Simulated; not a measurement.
# YS2Cs, r2SCAN: a self-consistent calculation at fixed positions

Program: an electronic-structure code (development build), plane waves with its own PAW datasets. The cell is a known structure type with other elements put in, at an estimated volume. It was generated, and needn't be a real material.

## Input

Lengths are in Å, energies in eV and positions fractional. Keys for the starting density, mixing and convergence are left out.

```yaml
crystal:
  lattice:
    - [4.149487, 0.0, 0.0]
    - [-2.074743, 3.593563, 0.0]
    - [0.0, -2.395705, 7.833801]
  atoms:
    - { symbol: "Y", position: [0.5, 0.0, 0.5] }
    - { symbol: S, position: [0.2311, 0.4622, 0.6933] }
    - { symbol: S, position: [0.7689, 0.5378, 0.3067] }
    - { symbol: Cs, position: [0.0, 0.0, 0.0] }
kpoints:
  mp_grid: { grid: [5, 5, 3], shift: [0.0, 0.5, 0.5] }
magnetization:
  spin_polarized: false
scf:
  occupations: { method: fermi_dirac, width: 0.017 }
  lower_state_search: "off"
hamiltonian:
  pseudopotentials: { kind: paw }
  xc: r2scan
basis:
  ecutwfc: 500
```

## Result

- Free energy: -11365.7793 eV per cell, -2841.4448 eV per atom (its zero depends on the PAW datasets)
- Energy extrapolated to zero smearing: -11365.7793 eV per cell
- Valence electrons: 32
- k-points at the start of the run: 24
- Spin: not polarised

Electrons near each atom are the smooth valence density's integral over a sphere (radii in Å: Y 1.40, S 1.32, Cs 1.40). The spheres may overlap, only waves up to 11 Å⁻¹ are summed, and the values aren't ionic charges.

| Atom | Electrons |
|---|---|
| Y 1 | 8.68 |
| S 2 | 5.38 |
| S 3 | 5.38 |
| Cs 4 | 6.72 |

Long-wave Fourier components of the smooth valence density, as the integral over the cell of the density times exp(-iG·r), in electrons:

| h k l | d, Å | Re | Im |
|---|---|---|---|
| 0 0 1 | 7.834 | -5.88 | 0.00 |
| 0 0 2 | 3.917 | 5.33 | 0.00 |
| 1 -1 0 | 3.552 | -1.25 | 0.00 |
| 0 1 -1 | 3.552 | -1.25 | 0.00 |
| 1 0 0 | 3.552 | -1.25 | 0.00 |
| 1 -1 1 | 3.437 | 3.28 | 0.00 |
| 0 1 0 | 3.437 | 3.28 | 0.00 |
| 1 0 -1 | 3.437 | 3.28 | 0.00 |
| 0 1 -2 | 3.066 | 13.5 | 0.00 |
| 1 0 1 | 3.066 | 13.5 | 0.00 |
| 1 -1 -1 | 3.066 | 13.5 | 0.00 |
| 1 -1 2 | 2.855 | 0.51 | 0.00 |
| 0 1 1 | 2.855 | 0.51 | 0.00 |
| 1 0 -2 | 2.855 | 0.51 | 0.00 |

This state isn't known to be the ground state.
